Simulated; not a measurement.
# Eu2F4Mn2, r2SCAN: a self-consistent calculation at fixed positions

Program: an electronic-structure code (development build), plane waves with its own PAW datasets. The cell is a known structure type with other elements put in, then strained and with its atoms displaced. It was generated, and needn't be a real material.

## Input

Lengths are in Å, energies in eV and positions fractional. Keys for the starting density, mixing and convergence are left out.

```yaml
crystal:
  lattice:
    - [3.956613, -9.0e-05, 2.4e-05]
    - [-9.0e-05, 3.953109, 0.000453]
    - [5.3e-05, 0.000999, 8.729067]
  atoms:
    - { symbol: Eu, position: [0.453716, 0.989989, 0.345437] }
    - { symbol: Eu, position: [0.016583, 0.465614, 0.655389] }
    - { symbol: F, position: [0.00936, 0.517655, 0.170504] }
    - { symbol: F, position: [0.495159, 0.00087, 0.825117] }
    - { symbol: Mn, position: [0.986581, 0.970239, 0.998111] }
    - { symbol: Mn, position: [0.500997, 0.459495, 0.996795] }
    - { symbol: F, position: [0.517825, 0.467301, 0.509827] }
    - { symbol: F, position: [0.016317, 0.014561, 0.511573] }
kpoints:
  mp_grid: { grid: [5, 5, 2], shift: [0.5, 0.0, 0.0] }
magnetization:
  spin_polarized: false
scf:
  occupations: { method: fermi_dirac }
  lower_state_search: standard
hamiltonian:
  pseudopotentials: { kind: paw }
  xc: r2scan
basis:
  ecutwfc: 500
```

## Result

- Free energy: -28592.2466 eV per cell, -3574.0308 eV per atom (its zero depends on the PAW datasets)
- Energy extrapolated to zero smearing: -28591.9402 eV per cell
- Valence electrons: 92
- k-points at the start of the run: 26
- Spin: not polarised

Electrons near each atom are the smooth valence density's integral over a sphere (radii in Å: Eu 1.40, F 0.96, Mn 1.40). The spheres may overlap, only waves up to 11 Å⁻¹ are summed, and the values aren't ionic charges.

| Atom | Electrons |
|---|---|
| Eu 1 | 14.77 |
| Eu 2 | 14.82 |
| F 3 | 6.65 |
| F 4 | 6.65 |
| Mn 5 | 13.99 |
| Mn 6 | 13.99 |
| F 7 | 6.78 |
| F 8 | 6.80 |

Long-wave Fourier components of the smooth valence density, as its integral over the cell times exp(-iG·r), in electrons:

| h k l | d, Å | Re | Im |
|---|---|---|---|
| 0 0 1 | 8.729 | 4.00 | 1.51 |
| 0 0 2 | 4.364 | 20.9 | -1.05 |
| 1 0 0 | 3.957 | 0.40 | -4.00 |
| 0 1 0 | 3.953 | 0.55 | -3.79 |
| 1 0 1 | 3.604 | -1.89 | 10.8 |
| 1 0 -1 | 3.604 | 1.76 | -4.37 |
| 0 1 1 | 3.601 | 3.07 | -5.69 |
| 0 1 -1 | 3.601 | -3.49 | 10.1 |
| 1 0 2 | 2.931 | 1.44 | -23.7 |
| 1 0 -2 | 2.931 | -1.49 | 29.0 |
| 0 1 2 | 2.930 | -2.17 | 23.9 |
| 0 1 -2 | 2.930 | 2.10 | -28.0 |
| 0 0 3 | 2.910 | 17.2 | 2.57 |
| 1 -1 0 | 2.797 | 1.54 | -4.96 |

This state isn't known to be the ground state.
